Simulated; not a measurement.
# N6NiMoSr2, PBEsol with spin-orbit coupling: a self-consistent calculation at fixed positions

Program: an electronic-structure code (development build), plane waves with its own PAW datasets. The cell is a known structure type with other elements put in, at an estimated volume. It was generated, and needn't be a real material.

## Input

Lengths are in Å, energies in eV and positions fractional. Keys for the starting density, mixing and convergence are left out.

```yaml
crystal:
  lattice:
    - [0.0, 5.485094, 0.0]
    - [5.485094, 0.0, 0.0]
    - [2.742547, 2.742547, -3.902024]
  atoms:
    - { symbol: "N", position: [0.2426, 0.2426, 0.5148] }
    - { symbol: "N", position: [0.7574, 0.7574, 0.4852] }
    - { symbol: Ni, position: [0.5, 0.5, 0.0] }
    - { symbol: Mo, position: [0.0, 0.0, 0.0] }
    - { symbol: Sr, position: [0.75, 0.25, 0.5] }
    - { symbol: Sr, position: [0.25, 0.75, 0.5] }
    - { symbol: "N", position: [0.2187, 0.2689, 0.0] }
    - { symbol: "N", position: [0.2689, 0.7813, 0.0] }
    - { symbol: "N", position: [0.7813, 0.7311, 0.0] }
    - { symbol: "N", position: [0.7311, 0.2187, 0.0] }
kpoints:
  mp_grid: { grid: [4, 4, 5], shift: [0.0, 0.0, 0.0] }
magnetization:
  noncollinear: true
  spin_orbit: true
scf:
  occupations: { method: fermi_dirac }
hamiltonian:
  pseudopotentials: { kind: paw_fr }
  xc: pbesol
basis:
  ecutwfc: 420
```

## Result

- Free energy: -19959.2143 eV per cell, -1995.9214 eV per atom (its zero depends on the PAW datasets)
- Energy extrapolated to zero smearing: -19959.0754 eV per cell
- Valence electrons: 82
- k-points at the start of the run: 42
- Spin: spinor wavefunctions, with every site's spin moment under 0.01 μB

Electrons near each atom are the smooth valence density's integral over a sphere (radii in Å: N 1.02, Ni 1.38, Mo 1.40, Sr 1.40). The spheres may overlap, only waves up to 11 Å⁻¹ are summed, and the values aren't ionic charges.

| Atom | Electrons |
|---|---|
| N 1 | 4.78 |
| N 2 | 4.78 |
| Ni 3 | 18.35 |
| Mo 4 | 14.35 |
| Sr 5 | 8.17 |
| Sr 6 | 8.17 |
| N 7 | 4.79 |
| N 8 | 4.79 |
| N 9 | 4.79 |
| N 10 | 4.79 |

Long-wave Fourier components of the smooth valence density, as its integral over the cell times exp(-iG·r), in electrons:

| h k l | d, Å | Re | Im |
|---|---|---|---|
| 0 1 0 | 4.487 | -4.15 | 0.00 |
| 0 1 1 | 4.487 | -4.15 | 0.00 |
| 1 0 0 | 4.487 | -4.15 | 0.00 |
| 1 0 1 | 4.487 | -4.15 | 0.00 |
| 0 0 1 | 3.902 | 20.2 | 0.00 |
| 1 1 1 | 3.878 | 19.8 | 0.00 |
| 1 -1 0 | 3.878 | 19.8 | 0.00 |
| 1 1 0 | 2.751 | 21.5 | 0.00 |
| 1 1 2 | 2.751 | 21.5 | 0.00 |
| 1 -1 1 | 2.751 | 21.5 | 0.00 |
| 1 -1 -1 | 2.751 | 21.6 | 0.00 |
| 0 2 1 | 2.743 | 22.4 | 0.00 |
| 2 0 1 | 2.743 | 22.4 | 0.00 |
| 0 1 2 | 2.350 | -6.47 | 0.00 |

This state isn't known to be the ground state.
